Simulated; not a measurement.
# Ag2Ga2Se4, HSE06: a self-consistent calculation at fixed positions

Program: an electronic-structure code (development build), plane waves with its own PAW datasets. The cell matches entry 1509352 of the Crystallography Open Database, at 1.036 times its volume per atom.

## Input

Lengths are in Å, energies in eV and positions fractional. Keys for the starting density, mixing and convergence are left out.

```yaml
crystal:
  lattice:
    - [0.0, 6.062135, 0.0]
    - [6.062135, 0.0, 0.0]
    - [3.031067, 3.031067, -5.505099]
  atoms:
    - { symbol: Ag, position: [0.0, 0.0, 0.0] }
    - { symbol: Ag, position: [0.75, 0.25, 0.5] }
    - { symbol: Ga, position: [0.5, 0.5, 0.0] }
    - { symbol: Ga, position: [0.25, 0.75, 0.5] }
    - { symbol: Se, position: [0.375, 0.4133, 0.75] }
    - { symbol: Se, position: [0.5867, 0.125, 0.25] }
    - { symbol: Se, position: [0.875, 0.8367, 0.75] }
    - { symbol: Se, position: [0.1633, 0.625, 0.25] }
kpoints:
  mp_grid: { grid: [2, 2, 2], shift: [0, 0, 0] }
magnetization:
  spin_polarized: false
scf:
  occupations: { method: fermi_dirac, width: 0.0114 }
hamiltonian:
  pseudopotentials: { kind: paw }
  xc: hse06
basis:
  ecutwfc: 420
```

## Result

The hybrid ran on the mesh above. Its free energy and density were then corrected to a 4×4×3 mesh, by adding the change that a PBE run showed between the two meshes.

- Free energy: -44641.1760 eV per cell, -5580.1470 eV per atom (its zero depends on the PAW datasets)
- Valence electrons: 128
- k-points at the start of the run: 4
- Spin: not polarised

Electrons near each atom are the smooth valence density's integral over a sphere (radii in Å: Ag 1.40, Ga 1.40, Se 1.40). The spheres may overlap, only waves up to 11 Å⁻¹ are summed, and the values aren't ionic charges.

| Atom | Electrons |
|---|---|
| Ag 1 | 18.02 |
| Ag 2 | 18.02 |
| Ga 3 | 12.13 |
| Ga 4 | 12.13 |
| Se 5 | 15.13 |
| Se 6 | 15.13 |
| Se 7 | 15.13 |
| Se 8 | 15.13 |

Long-wave Fourier components of the smooth valence density, as its integral over the cell times exp(-iG·r), in electrons:

| h k l | d, Å | Re | Im |
|---|---|---|---|
| 0 1 0 | 5.310 | 0.58 | -0.58 |
| 0 1 1 | 5.310 | 0.58 | 0.58 |
| 1 0 0 | 5.310 | 0.58 | 0.58 |
| 1 0 1 | 5.310 | 0.58 | -0.58 |
| 1 1 0 | 3.382 | 46.5 | 45.5 |
| 1 1 2 | 3.382 | 46.5 | -45.5 |
| 1 -1 1 | 3.382 | 46.5 | 45.5 |
| 1 -1 -1 | 3.382 | 46.5 | -45.5 |
| 0 1 2 | 3.139 | 7.72 | -7.72 |
| 0 1 -1 | 3.139 | 7.72 | 7.72 |
| 1 0 2 | 3.139 | 7.72 | 7.72 |
| 1 0 -1 | 3.139 | 7.72 | -7.72 |
| 0 2 1 | 3.031 | 2.36 | 0.00 |
| 2 0 1 | 3.031 | 2.36 | 0.00 |

This state isn't known to be the ground state.
